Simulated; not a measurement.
# GaGe3, PBE: a self-consistent calculation at fixed positions

Program: an electronic-structure code (development build), plane waves with its own PAW datasets. The cell is a crystal's, with a point defect. It was generated, and needn't be a real material.

## Input

Lengths are in Å, energies in eV and positions fractional. Keys for the starting density, mixing and convergence are left out.

```yaml
crystal:
  lattice:
    - [-2.902709, -0.004483, 2.895861]
    - [2.896922, -0.002873, 2.890073]
    - [0.001611, 5.788572, -0.007356]
  atoms:
    - { symbol: Ga, position: [0.922879, 0.270395, 0.11619] }
    - { symbol: Ge, position: [0.528192, 0.771762, 0.621525] }
    - { symbol: Ge, position: [0.986923, 0.708563, 0.900297] }
    - { symbol: Ge, position: [0.437321, 0.289101, 0.294137] }
kpoints:
  mp_grid: { grid: [5, 5, 3], shift: [0.5, 0.5, 0.0] }
magnetization:
  spin_polarized: false
scf:
  occupations: { method: fermi_dirac, width: 0.115 }
  lower_state_search: "off"
hamiltonian:
  pseudopotentials: { kind: paw }
  xc: pbe
basis:
  ecutwfc: 420
```

## Result

- Free energy: -16666.3803 eV per cell, -4166.5951 eV per atom (its zero depends on the PAW datasets)
- Energy extrapolated to zero smearing: -16666.3501 eV per cell
- Valence electrons: 55
- k-points at the start of the run: 38
- Spin: not polarised

Electrons near each atom are the smooth valence density's integral over a sphere (radii in Å: Ga 1.40, Ge 1.40). The spheres may overlap, only waves up to 11 Å⁻¹ are summed, and the values aren't ionic charges.

| Atom | Electrons |
|---|---|
| Ga 1 | 12.50 |
| Ge 2 | 12.66 |
| Ge 3 | 13.03 |
| Ge 4 | 12.94 |

Long-wave Fourier components of the smooth valence density, as its integral over the cell times exp(-iG·r), in electrons:

| h k l | d, Å | Re | Im |
|---|---|---|---|
| 0 0 1 | 5.789 | 6.30 | -3.77 |
| 1 0 0 | 4.100 | -0.85 | 3.46 |
| 0 1 0 | 4.092 | -5.41 | 0.61 |
| 1 0 -1 | 3.349 | 27.0 | 1.35 |
| 0 1 -1 | 3.344 | 25.3 | -6.30 |
| 1 0 1 | 3.342 | 21.9 | 6.28 |
| 0 1 1 | 3.339 | -32.1 | -1.03 |
| 1 -1 0 | 2.900 | -0.79 | -0.20 |
| 0 0 2 | 2.894 | -3.69 | -4.29 |
| 1 1 0 | 2.893 | -4.38 | 0.91 |
| 1 -1 -1 | 2.593 | -3.29 | -3.88 |
| 1 -1 1 | 2.592 | -9.80 | -8.89 |
| 1 1 -1 | 2.590 | -2.08 | 8.85 |
| 1 1 1 | 2.585 | 6.12 | 0.26 |

This state isn't known to be the ground state.
